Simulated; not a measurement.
# Fe2Br2O2, PBE: a self-consistent calculation at fixed positions

Program: an electronic-structure code (development build), plane waves with its own PAW datasets. The cell is a known structure type with other elements put in, at an estimated volume. It was generated, and needn't be a real material.

## Input

Lengths are in Å, energies in eV and positions fractional. Keys for the starting density, mixing and convergence are left out.

```yaml
crystal:
  lattice:
    - [3.90196447, 0.0, 0.0]
    - [0.0, 7.96000812, 0.0]
    - [0.0, 0.0, 3.43372893]
  atoms:
    - { symbol: Fe, position: [0.0, 0.097, 0.5] }
    - { symbol: Fe, position: [0.5, 0.903, 0.0] }
    - { symbol: Br, position: [0.0, 0.305, 0.0] }
    - { symbol: Br, position: [0.5, 0.695, 0.5] }
    - { symbol: O, position: [0.0, 0.917, 0.0] }
    - { symbol: O, position: [0.5, 0.083, 0.5] }
kpoints:
  mp_grid: { grid: [5, 3, 5], shift: [0.5, 0.0, 0.0] }
magnetization:
  spin_polarized: false
scf:
  occupations: { method: cold, width: 0.0701 }
  lower_state_search: "off"
hamiltonian:
  pseudopotentials: { kind: paw }
  xc: pbe
basis:
  ecutwfc: 420
```

## Result

- Free energy: -15660.2839 eV per cell, -2610.0473 eV per atom (its zero depends on the PAW datasets)
- Energy extrapolated to zero smearing: -15660.2838 eV per cell
- Valence electrons: 58
- k-points at the start of the run: 18
- Spin: not polarised

Electrons near each atom are the smooth valence density's integral over a sphere (radii in Å: Fe 1.40, Br 1.40, O 0.95). The spheres may overlap, only waves up to 11 Å⁻¹ are summed, and the values aren't ionic charges.

| Atom | Electrons |
|---|---|
| Fe 1 | 15.88 |
| Fe 2 | 15.88 |
| Br 3 | 6.10 |
| Br 4 | 6.10 |
| O 5 | 5.57 |
| O 6 | 5.57 |

Long-wave Fourier components of the smooth valence density, as its integral over the cell times exp(-iG·r), in electrons:

| h k l | d, Å | Re | Im |
|---|---|---|---|
| 0 1 0 | 7.960 | 30.5 | 0.00 |
| 0 2 0 | 3.980 | 7.32 | 0.00 |
| 1 1 0 | 3.504 | 0.00 | -15.9 |
| 1 -1 0 | 3.504 | 0.00 | 15.9 |
| 0 1 1 | 3.153 | 0.00 | 12.0 |
| 0 1 -1 | 3.153 | 0.00 | 12.0 |
| 1 2 0 | 2.786 | 0.00 | -10.2 |
| 1 -2 0 | 2.786 | 0.00 | 10.2 |
| 0 3 0 | 2.653 | -1.68 | 0.00 |
| 0 2 1 | 2.600 | 0.00 | 29.0 |
| 0 2 -1 | 2.600 | 0.00 | 29.0 |
| 1 0 1 | 2.578 | -8.76 | 0.00 |
| 1 0 -1 | 2.578 | -8.76 | 0.00 |
| 1 1 1 | 2.452 | -11.0 | 0.00 |

This state isn't known to be the ground state.
